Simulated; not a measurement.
# GeCu2Se4Cd, PBE with spin-orbit coupling: a self-consistent calculation at fixed positions

Program: an electronic-structure code (development build), plane waves with its own PAW datasets. The cell is strained, with displaced atoms. It was generated, and needn't be a real material.

## Input

Lengths are in Å, energies in eV and positions fractional. Keys for the starting density, mixing and convergence are left out.

```yaml
crystal:
  lattice:
    - [-0.006829, 5.656582, -0.054614]
    - [5.642126, -0.006829, 0.007498]
    - [2.810439, 2.877385, -5.39969]
  atoms:
    - { symbol: Ge, position: [0.465987, 0.488256, 0.017081] }
    - { symbol: Cu, position: [0.262132, 0.711946, 0.540635] }
    - { symbol: Cu, position: [0.672935, 0.242859, 0.55307] }
    - { symbol: Se, position: [0.406525, 0.442923, 0.70776] }
    - { symbol: Se, position: [0.631909, 0.136137, 0.257874] }
    - { symbol: Se, position: [0.863022, 0.848512, 0.697344] }
    - { symbol: Se, position: [0.11677, 0.587357, 0.281318] }
    - { symbol: Cd, position: [0.990659, 0.962264, 0.027262] }
kpoints:
  mp_grid: { grid: [4, 4, 4], shift: [0.5, 0.5, 0.5] }
magnetization:
  noncollinear: true
  spin_orbit: true
scf:
  occupations: { method: fermi_dirac }
hamiltonian:
  pseudopotentials: { kind: paw_fr }
  xc: pbe
basis:
  ecutwfc: 420
```

## Result

- Free energy: -47680.1629 eV per cell, -5960.0204 eV per atom (its zero depends on the PAW datasets)
- Energy extrapolated to zero smearing: -47680.1603 eV per cell
- Valence electrons: 136
- k-points at the start of the run: 32
- Spin: spinor wavefunctions, with every site's spin moment under 0.01 μB

Electrons near each atom are the smooth valence density's integral over a sphere (radii in Å: Ge 1.40, Cu 1.40, Se 1.40, Cd 1.40). The spheres may overlap, only waves up to 11 Å⁻¹ are summed, and the values aren't ionic charges.

| Atom | Electrons |
|---|---|
| Ge 1 | 13.13 |
| Cu 2 | 19.33 |
| Cu 3 | 18.94 |
| Se 4 | 16.05 |
| Se 5 | 15.16 |
| Se 6 | 15.12 |
| Se 7 | 15.24 |
| Cd 8 | 18.80 |

Long-wave Fourier components of the smooth valence density, as its integral over the cell times exp(-iG·r), in electrons:

| h k l | d, Å | Re | Im |
|---|---|---|---|
| 0 0 1 | 5.375 | -15.6 | 4.89 |
| 1 0 1 | 5.046 | 10.4 | -7.27 |
| 0 1 0 | 5.001 | -6.17 | 5.78 |
| 0 1 1 | 4.990 | 3.07 | -4.81 |
| 1 0 0 | 4.966 | -5.43 | 0.32 |
| 1 -1 0 | 3.999 | -3.93 | 0.61 |
| 1 1 1 | 3.990 | -3.10 | -1.05 |
| 1 -1 1 | 3.233 | 47.2 | 32.1 |
| 1 1 2 | 3.222 | 57.2 | -48.0 |
| 1 1 0 | 3.186 | 52.4 | 59.0 |
| 1 -1 -1 | 3.185 | 45.1 | -32.4 |
| 1 0 2 | 3.054 | 4.02 | -1.53 |
| 0 1 -1 | 3.029 | 14.0 | 3.70 |
| 0 1 2 | 3.021 | 6.81 | -0.23 |

This state isn't known to be the ground state.
